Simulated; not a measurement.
# Ge7BiBa8Zn8, r2SCAN: a self-consistent calculation at fixed positions

Program: an electronic-structure code (development build), plane waves with its own PAW datasets. The cell is a crystal's, with a point defect. It was generated, and needn't be a real material.

## Input

Lengths are in Å, energies in eV and positions fractional. Keys for the starting density, mixing and convergence are left out.

```yaml
crystal:
  lattice:
    - [6.862105, 3.995114, -0.007117]
    - [-4.6152, 8.060312, 0.080818]
    - [-0.051477, 0.071358, 9.970561]
  atoms:
    - { symbol: Ge, position: [0.177447, 0.254103, 0.251793] }
    - { symbol: Ge, position: [0.165964, 0.762249, 0.246251] }
    - { symbol: Ge, position: [0.634421, 0.990499, 0.254003] }
    - { symbol: Ge, position: [0.660483, 0.500354, 0.259386] }
    - { symbol: Ge, position: [0.347209, 0.012433, 0.748021] }
    - { symbol: Bi, position: [0.330194, 0.508468, 0.765351] }
    - { symbol: Ge, position: [0.841987, 0.230876, 0.735727] }
    - { symbol: Ge, position: [0.848406, 0.75464, 0.755804] }
    - { symbol: Ba, position: [0.001648, 0.01283, 0.008732] }
    - { symbol: Ba, position: [0.007731, 0.503374, 0.001005] }
    - { symbol: Ba, position: [0.476121, 0.258104, 0.00406] }
    - { symbol: Ba, position: [0.497411, 0.745551, 0.001263] }
    - { symbol: Ba, position: [0.014583, 0.037626, 0.492952] }
    - { symbol: Ba, position: [0.011883, 0.507007, 0.52378] }
    - { symbol: Ba, position: [0.480269, 0.225121, 0.508124] }
    - { symbol: Ba, position: [0.530937, 0.739734, 0.490311] }
    - { symbol: Zn, position: [0.160716, 0.250658, 0.766219] }
    - { symbol: Zn, position: [0.154882, 0.753053, 0.721325] }
    - { symbol: Zn, position: [0.65451, 0.016804, 0.736193] }
    - { symbol: Zn, position: [0.643526, 0.511143, 0.733983] }
    - { symbol: Zn, position: [0.349078, 0.990419, 0.241501] }
    - { symbol: Zn, position: [0.337604, 0.511213, 0.260472] }
    - { symbol: Zn, position: [0.863162, 0.244838, 0.243407] }
    - { symbol: Zn, position: [0.84319, 0.749941, 0.228572] }
kpoints:
  mp_grid: { grid: [3, 2, 2], shift: [0.0, 0.0, 0.5] }
magnetization:
  spin_polarized: false
scf:
  occupations: { method: fermi_dirac, width: 0.0382 }
  lower_state_search: "off"
hamiltonian:
  pseudopotentials: { kind: paw }
  xc: r2scan
basis:
  ecutwfc: 500
```

## Result

- Free energy: -116863.6569 eV per cell, -4869.3190 eV per atom (its zero depends on the PAW datasets)
- Energy extrapolated to zero smearing: -116863.6375 eV per cell
- Valence electrons: 289
- k-points at the start of the run: 6
- Spin: not polarised

Electrons near each atom are the smooth valence density's integral over a sphere (radii in Å: Ge 1.40, Bi 1.40, Ba 1.40, Zn 1.40). The spheres may overlap, only waves up to 11 Å⁻¹ are summed, and the values aren't ionic charges.

| Atom | Electrons |
|---|---|
| Ge 1 | 12.90 |
| Ge 2 | 12.86 |
| Ge 3 | 12.93 |
| Ge 4 | 12.79 |
| Ge 5 | 12.87 |
| Bi 6 | 13.13 |
| Ge 7 | 12.88 |
| Ge 8 | 12.81 |
| Ba 9 | 7.31 |
| Ba 10 | 7.32 |
| Ba 11 | 7.35 |
| Ba 12 | 7.33 |
| Ba 13 | 7.34 |
| Ba 14 | 7.35 |
| Ba 15 | 7.37 |
| Ba 16 | 7.34 |
| Zn 17 | 11.25 |
| Zn 18 | 11.21 |
| Zn 19 | 11.21 |
| Zn 20 | 11.17 |
| Zn 21 | 11.32 |
| Zn 22 | 11.16 |
| Zn 23 | 11.10 |
| Zn 24 | 11.11 |

Long-wave Fourier components of the smooth valence density, as the integral over the cell of the density times exp(-iG·r), in electrons:

| h k l | d, Å | Re | Im |
|---|---|---|---|
| 0 0 1 | 9.969 | -1.56 | 0.22 |
| 0 1 0 | 9.287 | 2.57 | -0.40 |
| 1 0 0 | 7.940 | -2.22 | -7.24 |
| 0 1 1 | 6.855 | 2.55 | 0.24 |
| 0 1 -1 | 6.737 | -4.25 | 1.74 |
| 1 0 -1 | 6.217 | 3.46 | -5.49 |
| 1 0 1 | 6.205 | -0.09 | -0.08 |
| 1 1 0 | 6.057 | -5.47 | -0.90 |
| 1 -1 0 | 6.014 | 2.47 | 3.58 |
| 1 1 1 | 5.199 | -8.89 | 2.80 |
| 1 -1 -1 | 5.179 | 3.48 | 0.72 |
| 1 1 -1 | 5.154 | 4.58 | 0.75 |
| 1 -1 1 | 5.120 | 3.87 | 0.15 |
| 0 0 2 | 4.985 | -127 | -8.85 |

This state isn't known to be the ground state.
